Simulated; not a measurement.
# YO2Rb, r2SCAN: a self-consistent calculation at fixed positions

Program: an electronic-structure code (development build), plane waves with its own PAW datasets. The cell is a known structure type with other elements put in, at an estimated volume. It was generated, and needn't be a real material.

## Input

Lengths are in Å, energies in eV and positions fractional. Keys for the starting density, mixing and convergence are left out.

```yaml
crystal:
  lattice:
    - [3.50891, 0.0, 0.0]
    - [-1.754455, 3.038808, 0.0]
    - [0.0, -2.025868, 6.558082]
  atoms:
    - { symbol: "Y", position: [0.5, 0.0, 0.5] }
    - { symbol: O, position: [0.223, 0.446, 0.669] }
    - { symbol: O, position: [0.777, 0.554, 0.331] }
    - { symbol: Rb, position: [0.0, 0.0, 0.0] }
kpoints:
  mp_grid: { grid: [6, 6, 3], shift: [0.0, 0.0, 0.5] }
magnetization:
  spin_polarized: false
scf:
  occupations: { method: fermi_dirac }
  lower_state_search: "off"
hamiltonian:
  pseudopotentials: { kind: paw }
  xc: r2scan
basis:
  ecutwfc: 500
```

## Result

- Free energy: -8281.5057 eV per cell, -2070.3764 eV per atom (its zero depends on the PAW datasets)
- Energy extrapolated to zero smearing: -8281.5057 eV per cell
- Valence electrons: 32
- k-points at the start of the run: 34
- Spin: not polarised

Electrons near each atom are the smooth valence density's integral over a sphere (radii in Å: Y 1.40, O 0.95, Rb 1.40). The spheres may overlap, only waves up to 11 Å⁻¹ are summed, and the values aren't ionic charges.

| Atom | Electrons |
|---|---|
| Y 1 | 8.99 |
| O 2 | 5.70 |
| O 3 | 5.70 |
| Rb 4 | 7.51 |

Long-wave Fourier components of the smooth valence density, as its integral over the cell times exp(-iG·r), in electrons:

| h k l | d, Å | Re | Im |
|---|---|---|---|
| 0 0 1 | 6.558 | -7.39 | 0.00 |
| 0 0 2 | 3.279 | 5.23 | 0.00 |
| 0 1 -1 | 3.003 | 0.52 | 0.00 |
| 1 0 0 | 3.003 | 0.52 | 0.00 |
| 1 -1 0 | 3.003 | 0.52 | 0.00 |
| 0 1 0 | 2.903 | 0.53 | 0.00 |
| 1 0 -1 | 2.903 | 0.53 | 0.00 |
| 1 -1 1 | 2.903 | 0.53 | 0.00 |
| 0 1 -2 | 2.585 | 14.2 | 0.00 |
| 1 0 1 | 2.585 | 14.2 | 0.00 |
| 1 -1 -1 | 2.585 | 14.2 | 0.00 |
| 0 1 1 | 2.405 | 4.63 | 0.00 |
| 1 0 -2 | 2.405 | 4.63 | 0.00 |
| 1 -1 2 | 2.405 | 4.63 | 0.00 |

This state isn't known to be the ground state.
